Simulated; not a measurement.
# Si2Y2Zn2, r2SCAN: a self-consistent calculation at fixed positions

Program: an electronic-structure code (development build), plane waves with its own PAW datasets. The cell is a known structure type with other elements put in, at an estimated volume. It was generated, and needn't be a real material.

## Input

Lengths are in Å, energies in eV and positions fractional. Keys for the starting density, mixing and convergence are left out.

```yaml
crystal:
  lattice:
    - [4.213404, 0.0, 0.0]
    - [-2.106702, 3.648918, 0.0]
    - [0.0, 0.0, 7.414726]
  atoms:
    - { symbol: Si, position: [0.3333, 0.6667, 0.775] }
    - { symbol: Si, position: [0.6666, 0.3333, 0.275] }
    - { symbol: "Y", position: [0.0, 0.0, 0.0] }
    - { symbol: "Y", position: [0.0, 0.0, 0.5] }
    - { symbol: Zn, position: [0.3333, 0.6667, 0.234] }
    - { symbol: Zn, position: [0.6666, 0.3333, 0.734] }
kpoints:
  mp_grid: { grid: [5, 5, 3], shift: [0.0, 0.0, 0.5] }
magnetization:
  spin_polarized: false
scf:
  occupations: { method: fermi_dirac }
  lower_state_search: "off"
hamiltonian:
  pseudopotentials: { kind: paw }
  xc: r2scan
basis:
  ecutwfc: 500
```

## Result

- Free energy: -15652.8637 eV per cell, -2608.8106 eV per atom (its zero depends on the PAW datasets)
- Energy extrapolated to zero smearing: -15652.8037 eV per cell
- Valence electrons: 54
- k-points at the start of the run: 24
- Spin: not polarised

Electrons near each atom are the smooth valence density's integral over a sphere (radii in Å: Si 1.40, Y 1.40, Zn 1.40). The spheres may overlap, only waves up to 11 Å⁻¹ are summed, and the values aren't ionic charges.

| Atom | Electrons |
|---|---|
| Si 1 | 3.46 |
| Si 2 | 3.46 |
| Y 3 | 8.91 |
| Y 4 | 8.91 |
| Zn 5 | 11.59 |
| Zn 6 | 11.59 |

Long-wave Fourier components of the smooth valence density, as its integral over the cell times exp(-iG·r), in electrons:

| h k l | d, Å | Re | Im |
|---|---|---|---|
| 0 0 2 | 3.707 | -8.68 | -2.65 |
| 0 1 0 | 3.649 | 1.71 | 0.00 |
| 1 0 0 | 3.649 | 1.70 | 0.00 |
| 1 -1 0 | 3.649 | 1.70 | 0.00 |
| 0 1 1 | 3.274 | 12.9 | 1.92 |
| 0 1 -1 | 3.274 | -12.9 | 1.92 |
| 1 0 1 | 3.274 | -12.9 | -1.93 |
| 1 0 -1 | 3.274 | 12.9 | -1.92 |
| 1 -1 1 | 3.274 | 12.9 | 1.93 |
| 1 -1 -1 | 3.274 | -12.9 | 1.92 |
| 0 1 2 | 2.601 | 16.8 | 1.35 |
| 0 1 -2 | 2.601 | 16.8 | -1.35 |
| 1 0 2 | 2.601 | 16.8 | 1.35 |
| 1 0 -2 | 2.601 | 16.8 | -1.35 |

This state isn't known to be the ground state.
